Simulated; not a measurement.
# DyTaBa2O6, PBE: a self-consistent calculation at fixed positions

Program: an electronic-structure code (development build), plane waves with its own PAW datasets. The cell is a known structure type with other elements put in, at an estimated volume. It was generated, and needn't be a real material.

## Input

Lengths are in Å, energies in eV and positions fractional. Keys for the starting density, mixing and convergence are left out.

```yaml
crystal:
  lattice:
    - [0.0, 4.26214701, 4.26214701]
    - [4.26214701, 0.0, 4.26214701]
    - [4.26214701, 4.26214701, 0.0]
  atoms:
    - { symbol: Dy, position: [0.0, 0.0, 0.0], spin: 5.0 }
    - { symbol: Ta, position: [0.5, 0.5, 0.5] }
    - { symbol: Ba, position: [0.25, 0.25, 0.25] }
    - { symbol: Ba, position: [0.75, 0.75, 0.75] }
    - { symbol: O, position: [0.733450418, 0.266549582, 0.266549582] }
    - { symbol: O, position: [0.266549582, 0.733450418, 0.733450418] }
    - { symbol: O, position: [0.266549582, 0.733450418, 0.266549582] }
    - { symbol: O, position: [0.733450418, 0.266549582, 0.733450418] }
    - { symbol: O, position: [0.266549582, 0.266549582, 0.733450418] }
    - { symbol: O, position: [0.733450418, 0.733450418, 0.266549582] }
kpoints:
  mp_grid: { grid: [4, 4, 4], shift: [0.0, 0.0, 0.0] }
magnetization:
  spin_polarized: true
scf:
  occupations: { method: fermi_dirac }
hamiltonian:
  pseudopotentials: { kind: paw }
  xc: pbe
basis:
  ecutwfc: 420
```

## Result

- Free energy: -35857.6485 eV per cell, -3585.7648 eV per atom (its zero depends on the PAW datasets)
- Energy extrapolated to zero smearing: -35857.5536 eV per cell
- Valence electrons: 89
- k-points at the start of the run: 8
- Spin: collinear
- Total spin moment of the cell: about 5.0 μB

Electrons near each atom are the smooth valence density's integral over a sphere (radii in Å: Dy 1.40, Ta 1.40, Ba 1.40, O 0.95). The spheres may overlap, only waves up to 11 Å⁻¹ are summed, and the values aren't ionic charges. The spin moments are the program's own, from other spheres that don't overlap.

| Atom | Electrons | Spin moment, μB |
|---|---|---|
| Dy 1 | 17.98 | 4.83 |
| Ta 2 | 11.93 | 0.00 |
| Ba 3 | 7.35 | 0.00 |
| Ba 4 | 7.35 | 0.00 |
| O 5 | 5.72 | 0.01 |
| O 6 | 5.72 | 0.01 |
| O 7 | 5.72 | 0.01 |
| O 8 | 5.72 | 0.01 |
| O 9 | 5.72 | 0.01 |
| O 10 | 5.72 | 0.01 |

Long-wave Fourier components of the smooth valence density, as its integral over the cell times exp(-iG·r), in electrons:

| h k l | d, Å | Re | Im |
|---|---|---|---|
| 0 0 1 | 4.921 | 3.23 | 0.00 |
| 0 1 0 | 4.921 | 3.23 | 0.00 |
| 1 0 0 | 4.921 | 3.23 | 0.00 |
| 1 1 1 | 4.921 | 3.23 | 0.00 |
| 0 1 1 | 4.262 | 23.8 | 0.00 |
| 1 0 1 | 4.262 | 23.8 | 0.00 |
| 1 1 0 | 4.262 | 23.8 | 0.00 |
| 0 1 -1 | 3.014 | 17.2 | 0.00 |
| 1 0 -1 | 3.014 | 17.2 | 0.00 |
| 1 1 2 | 3.014 | 17.2 | 0.00 |
| 1 2 1 | 3.014 | 17.2 | 0.00 |
| 1 -1 0 | 3.014 | 17.2 | 0.00 |
| 2 1 1 | 3.014 | 17.2 | 0.00 |
| 0 1 2 | 2.570 | 6.67 | 0.00 |

This state isn't known to be the ground state. An open f shell has many self-consistent states, and a run often ends in a higher one.
